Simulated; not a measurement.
# Tb2S2O5Mo2, r2SCAN: a self-consistent calculation at fixed positions

Program: an electronic-structure code (development build), plane waves with its own PAW datasets. The cell is a known structure type with other elements put in, at an estimated volume. It was generated, and needn't be a real material.

## Input

Lengths are in Å, energies in eV and positions fractional. Keys for the starting density, mixing and convergence are left out.

```yaml
crystal:
  lattice:
    - [0.0, 3.768079, 0.0]
    - [3.768079, 0.0, 0.0]
    - [1.88404, 1.88404, -11.376421]
  atoms:
    - { symbol: Tb, position: [0.1665, 0.1665, 0.667] }
    - { symbol: Tb, position: [0.8335, 0.8335, 0.333] }
    - { symbol: S, position: [0.7046, 0.7046, 0.5908] }
    - { symbol: S, position: [0.2954, 0.2954, 0.4092] }
    - { symbol: O, position: [0.0981, 0.5981, 0.8038] }
    - { symbol: O, position: [0.5981, 0.0981, 0.8038] }
    - { symbol: O, position: [0.9019, 0.4019, 0.1962] }
    - { symbol: O, position: [0.4019, 0.9019, 0.1962] }
    - { symbol: Mo, position: [0.57884, 0.57884, 0.84232] }
    - { symbol: Mo, position: [0.42116, 0.42116, 0.15768] }
    - { symbol: O, position: [0.5, 0.5, 0.0] }
kpoints:
  mp_grid: { grid: [5, 5, 2], shift: [0.5, 0.5, 0.0] }
magnetization:
  spin_polarized: false
scf:
  occupations: { method: fermi_dirac }
  lower_state_search: standard
hamiltonian:
  pseudopotentials: { kind: paw }
  xc: r2scan
total_charge: -1
basis:
  ecutwfc: 500
```

## Result

- Free energy: -34491.5158 eV per cell, -3135.5923 eV per atom (its zero depends on the PAW datasets)
- Energy extrapolated to zero smearing: -34491.3056 eV per cell
- Valence electrons: 109
- k-points at the start of the run: 26 (the crystal's symmetry wasn't imposed)
- Spin: not polarised

Electrons near each atom are the smooth valence density's integral over a sphere (radii in Å: Tb 1.40, S 1.32, O 0.95, Mo 1.40). The spheres may overlap, only waves up to 11 Å⁻¹ are summed, and the values aren't ionic charges.

| Atom | Electrons |
|---|---|
| Tb 1 | 16.96 |
| Tb 2 | 16.96 |
| S 3 | 5.57 |
| S 4 | 5.57 |
| O 5 | 5.90 |
| O 6 | 5.90 |
| O 7 | 5.90 |
| O 8 | 5.90 |
| Mo 9 | 13.88 |
| Mo 10 | 13.88 |
| O 11 | 5.93 |

Long-wave Fourier components of the smooth valence density, as its integral over the cell times exp(-iG·r), in electrons:

| h k l | d, Å | Re | Im |
|---|---|---|---|
| 0 0 1 | 11.376 | 0.55 | 0.00 |
| 0 0 2 | 5.688 | -33.1 | 0.00 |
| 0 0 3 | 3.792 | -2.26 | 0.00 |
| 0 1 1 | 3.717 | -9.75 | 0.01 |
| 1 0 1 | 3.717 | -9.75 | -0.01 |
| 0 1 0 | 3.717 | -9.79 | 0.01 |
| 1 0 0 | 3.717 | -9.79 | -0.01 |
| 0 1 2 | 3.374 | -26.6 | -0.02 |
| 1 0 2 | 3.374 | -26.6 | 0.02 |
| 0 1 -1 | 3.374 | -26.6 | -0.02 |
| 1 0 -1 | 3.374 | -26.6 | 0.02 |
| 0 1 3 | 2.902 | 13.4 | 0.01 |
| 1 0 3 | 2.902 | 13.4 | -0.01 |
| 0 1 -2 | 2.902 | 13.4 | 0.01 |

This state isn't known to be the ground state.
